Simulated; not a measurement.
# Al2O4Cu2, PBE +U: a self-consistent calculation at fixed positions

Program: an electronic-structure code (development build), plane waves with its own PAW datasets. The cell is strained, with displaced atoms. It was generated, and needn't be a real material.

## Input

Lengths are in Å, energies in eV and positions fractional. Keys for the starting density, mixing and convergence are left out.

```yaml
crystal:
  lattice:
    - [0.717522, -2.800637, 0.031532]
    - [0.679983, 0.221718, -4.962341]
    - [5.229098, 1.249571, 2.486524]
  atoms:
    - { symbol: Al, position: [0.536205, 0.989909, 0.484512] }
    - { symbol: Al, position: [0.001225, 0.510335, 0.50162] }
    - { symbol: O, position: [0.015258, 0.121524, 0.36395] }
    - { symbol: O, position: [0.520767, 0.640481, 0.36014] }
    - { symbol: O, position: [0.522662, 0.373728, 0.63262] }
    - { symbol: O, position: [0.001797, 0.857247, 0.605606] }
    - { symbol: Cu, position: [0.99083, 0.990161, 0.987992] }
    - { symbol: Cu, position: [0.479551, 0.510273, 0.996195] }
kpoints:
  mp_grid: { grid: [6, 4, 3], shift: [0.0, 0.5, 0.0] }
magnetization:
  spin_polarized: true
scf:
  occupations: { method: fermi_dirac, width: 0.0541 }
hamiltonian:
  pseudopotentials: { kind: paw }
  xc: pbe
  hubbard:
    projectors: all-electron-ortho-atomic
    sites: [{ species: Cu, l: d, u_eff: 1.84 }]
basis:
  ecutwfc: 420
```

## Result

- Free energy: -16597.1657 eV per cell, -2074.6457 eV per atom (its zero depends on the PAW datasets)
- Energy extrapolated to zero smearing: -16597.1657 eV per cell
- Valence electrons: 68
- k-points at the start of the run: 36
- Spin: collinear, with every site's spin moment under 0.01 μB

Electrons near each atom are the smooth valence density's integral over a sphere (radii in Å: Al 1.40, O 0.95, Cu 1.40). The spheres may overlap, only waves up to 11 Å⁻¹ are summed, and the values aren't ionic charges.

| Atom | Electrons |
|---|---|
| Al 1 | 5.33 |
| Al 2 | 4.92 |
| O 3 | 5.89 |
| O 4 | 5.94 |
| O 5 | 5.87 |
| O 6 | 5.98 |
| Cu 7 | 18.24 |
| Cu 8 | 18.36 |

Long-wave Fourier components of the smooth valence density, as the integral over the cell of the density times exp(-iG·r), in electrons:

| h k l | d, Å | Re | Im |
|---|---|---|---|
| 0 0 1 | 5.675 | 15.7 | 0.62 |
| 0 1 0 | 4.803 | 0.06 | 3.16 |
| 0 1 -1 | 4.327 | -1.05 | 1.29 |
| 0 1 1 | 3.238 | 0.00 | 0.76 |
| 1 0 0 | 2.890 | 0.20 | -0.15 |
| 0 0 2 | 2.837 | 28.3 | 2.92 |
| 0 1 -2 | 2.822 | 1.17 | 0.43 |
| 1 0 1 | 2.591 | -0.84 | -1.14 |
| 1 0 -1 | 2.561 | -0.23 | -1.79 |
| 1 -1 0 | 2.493 | 36.6 | 1.36 |
| 0 2 -1 | 2.481 | 38.2 | -1.86 |
| 1 1 0 | 2.460 | 36.0 | 1.56 |
| 1 -1 1 | 2.431 | 26.8 | 3.64 |
| 0 2 0 | 2.401 | 24.4 | -0.08 |

This state isn't known to be the ground state.
